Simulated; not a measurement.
# Na2H2, a composed functional: a self-consistent calculation at fixed positions

Program: an electronic-structure code (development build), plane waves with its own PAW datasets. The cell is strained, with displaced atoms. It was generated, and needn't be a real material.

## Input

Lengths are in Å, energies in eV and positions fractional. Keys for the starting density, mixing and convergence are left out.

```yaml
crystal:
  lattice:
    - [-2.392793, 0.032365, 2.440786]
    - [2.422913, 0.019305, 2.470907]
    - [-0.01306, 4.890759, 0.051671]
  atoms:
    - { symbol: Na, position: [0.991608, 0.015106, 0.005678] }
    - { symbol: Na, position: [0.48288, 0.53227, 0.506179] }
    - { symbol: H, position: [0.020411, 0.997495, 0.493306] }
    - { symbol: H, position: [0.498679, 0.498246, 0.998068] }
kpoints:
  mp_grid: { grid: [5, 5, 4], shift: [0.0, 0.0, 0.0] }
magnetization:
  spin_polarized: false
scf:
  occupations: { method: tetrahedron }
  lower_state_search: "off"
hamiltonian:
  pseudopotentials: { kind: paw }
  xc: { exchange: rpw86, correlation: pbe }
basis:
  ecutwfc: 420
```

## Result

- Free energy: -3023.8393 eV per cell, -755.9598 eV per atom (its zero depends on the PAW datasets)
- Valence electrons: 20
- k-points at the start of the run: 51
- Spin: not polarised

Electrons near each atom are the smooth valence density's integral over a sphere (radii in Å: Na 1.40, H 0.66). The spheres may overlap, only waves up to 11 Å⁻¹ are summed, and the values aren't ionic charges.

| Atom | Electrons |
|---|---|
| Na 1 | 8.27 |
| Na 2 | 8.27 |
| H 3 | 0.64 |
| H 4 | 0.64 |

Long-wave Fourier components of the smooth valence density, as its integral over the cell times exp(-iG·r), in electrons:

| h k l | d, Å | Re | Im |
|---|---|---|---|
| 0 1 0 | 3.460 | 0.11 | 0.76 |
| 1 0 0 | 3.417 | 0.02 | -0.51 |
| 0 1 1 | 2.839 | 11.2 | -2.48 |
| 1 0 1 | 2.826 | 11.4 | 0.61 |
| 0 1 -1 | 2.810 | 11.3 | -1.42 |
| 1 0 -1 | 2.777 | 11.3 | 1.65 |
| 1 1 0 | 2.455 | 13.5 | -0.90 |
| 0 0 2 | 2.445 | 13.4 | -0.83 |
| 1 -1 0 | 2.408 | 13.0 | 2.62 |
| 1 1 1 | 2.213 | 0.03 | 0.38 |
| 1 1 -1 | 2.176 | 0.01 | 0.37 |
| 1 -1 1 | 2.165 | 0.17 | -0.82 |
| 1 -1 -1 | 2.155 | 0.25 | -0.81 |
| 0 1 2 | 2.007 | 0.14 | 0.63 |

This state isn't known to be the ground state.
